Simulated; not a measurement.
# Li2La2Se2, PBEsol: a self-consistent calculation at fixed positions

Program: an electronic-structure code (development build), plane waves with its own PAW datasets. The cell is a known structure type with other elements put in, at an estimated volume. It was generated, and needn't be a real material.

## Input

Lengths are in Å, energies in eV and positions fractional. Keys for the starting density, mixing and convergence are left out.

```yaml
crystal:
  lattice:
    - [4.4142, 0.0, 0.0]
    - [0.0, 4.4142, 0.0]
    - [0.0, 0.0, 7.076206]
  atoms:
    - { symbol: Li, position: [0.75, 0.25, 0.0] }
    - { symbol: Li, position: [0.25, 0.75, 0.0] }
    - { symbol: La, position: [0.25, 0.25, 0.6453] }
    - { symbol: La, position: [0.75, 0.75, 0.3547] }
    - { symbol: Se, position: [0.25, 0.25, 0.1996] }
    - { symbol: Se, position: [0.75, 0.75, 0.8004] }
kpoints:
  mp_grid: { grid: [4, 4, 3], shift: [0.5, 0.5, 0.5] }
magnetization:
  spin_polarized: false
scf:
  occupations: { method: fermi_dirac, width: 0.1454 }
  lower_state_search: "off"
hamiltonian:
  pseudopotentials: { kind: paw }
  xc: pbesol
basis:
  ecutwfc: 420
```

## Result

- Free energy: -23583.5904 eV per cell, -3930.5984 eV per atom (its zero depends on the PAW datasets)
- Energy extrapolated to zero smearing: -23583.4272 eV per cell
- Valence electrons: 60
- k-points at the start of the run: 6
- Spin: not polarised

Electrons near each atom are the smooth valence density's integral over a sphere (radii in Å: Li 1.40, La 1.40, Se 1.40). The spheres may overlap, only waves up to 11 Å⁻¹ are summed, and the values aren't ionic charges.

| Atom | Electrons |
|---|---|
| Li 1 | 2.88 |
| Li 2 | 2.88 |
| La 3 | 8.24 |
| La 4 | 8.24 |
| Se 5 | 15.05 |
| Se 6 | 15.05 |

Long-wave Fourier components of the smooth valence density, as its integral over the cell times exp(-iG·r), in electrons:

| h k l | d, Å | Re | Im |
|---|---|---|---|
| 0 0 1 | 7.076 | 3.47 | 0.00 |
| 0 1 1 | 3.745 | -14.8 | 0.00 |
| 0 1 -1 | 3.745 | 14.8 | 0.00 |
| 1 0 1 | 3.745 | -14.8 | 0.00 |
| 1 0 -1 | 3.745 | 14.8 | 0.00 |
| 0 0 2 | 3.538 | -17.7 | 0.00 |
| 1 1 0 | 3.121 | -26.9 | 0.00 |
| 1 -1 0 | 3.121 | 26.9 | 0.00 |
| 1 1 1 | 2.856 | 1.36 | 0.00 |
| 1 1 -1 | 2.856 | 1.36 | 0.00 |
| 1 -1 1 | 2.856 | -1.36 | 0.00 |
| 1 -1 -1 | 2.856 | -1.36 | 0.00 |
| 0 1 2 | 2.761 | -18.9 | 0.00 |
| 0 1 -2 | 2.761 | 18.9 | 0.00 |

This state isn't known to be the ground state.
